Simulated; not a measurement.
# Co2B2Ho, PBE: a self-consistent calculation at fixed positions

Program: an electronic-structure code (development build), plane waves with its own PAW datasets. The cell is strained, with displaced atoms. It was generated, and needn't be a real material.

## Input

Lengths are in Å, energies in eV and positions fractional. Keys for the starting density, mixing and convergence are left out.

```yaml
crystal:
  lattice:
    - [0.035598, 3.650132, 0.017751]
    - [3.600292, 0.035598, -0.05847]
    - [1.894092, 1.819747, -4.843872]
  atoms:
    - { symbol: Co, position: [0.72502, 0.241122, 0.49732] }
    - { symbol: Co, position: [0.266199, 0.756281, 0.487011] }
    - { symbol: B, position: [0.394392, 0.388113, 0.214056] }
    - { symbol: B, position: [0.581251, 0.60903, 0.772014] }
    - { symbol: Ho, position: [0.991211, 0.979645, 0.032742] }
kpoints:
  mp_grid: { grid: [5, 5, 4], shift: [0.5, 0.5, 0.0] }
magnetization:
  spin_polarized: false
scf:
  occupations: { method: fermi_dirac }
  lower_state_search: "off"
hamiltonian:
  pseudopotentials: { kind: paw }
  xc: pbe
basis:
  ecutwfc: 420
```

## Result

- Free energy: -21882.1908 eV per cell, -4376.4382 eV per atom (its zero depends on the PAW datasets)
- Energy extrapolated to zero smearing: -21881.8146 eV per cell
- Valence electrons: 61
- k-points at the start of the run: 51
- Spin: not polarised

Electrons near each atom are the smooth valence density's integral over a sphere (radii in Å: Co 1.39, B 1.15, Ho 1.40). The spheres may overlap, only waves up to 11 Å⁻¹ are summed, and the values aren't ionic charges.

| Atom | Electrons |
|---|---|
| Co 1 | 16.90 |
| Co 2 | 16.91 |
| B 3 | 2.71 |
| B 4 | 2.63 |
| Ho 5 | 19.06 |

Long-wave Fourier components of the smooth valence density, as its integral over the cell times exp(-iG·r), in electrons:

| h k l | d, Å | Re | Im |
|---|---|---|---|
| 0 0 1 | 4.822 | -12.2 | -4.99 |
| 1 0 0 | 3.425 | 8.52 | 0.49 |
| 0 1 1 | 3.407 | 11.8 | -1.29 |
| 1 0 1 | 3.402 | 14.9 | -2.28 |
| 0 1 0 | 3.336 | 13.3 | 1.84 |
| 1 1 1 | 2.588 | -8.68 | -1.95 |
| 1 -1 0 | 2.537 | -8.95 | -1.17 |
| 0 1 2 | 2.436 | 11.5 | -3.15 |
| 1 0 -1 | 2.424 | 15.3 | 2.87 |
| 0 0 2 | 2.411 | 30.6 | -2.53 |
| 1 0 2 | 2.400 | 10.2 | -3.95 |
| 0 1 -1 | 2.360 | 9.60 | 3.68 |
| 1 1 2 | 2.296 | 31.6 | 0.39 |
| 1 -1 -1 | 2.273 | 32.1 | 0.81 |

This state isn't known to be the ground state.
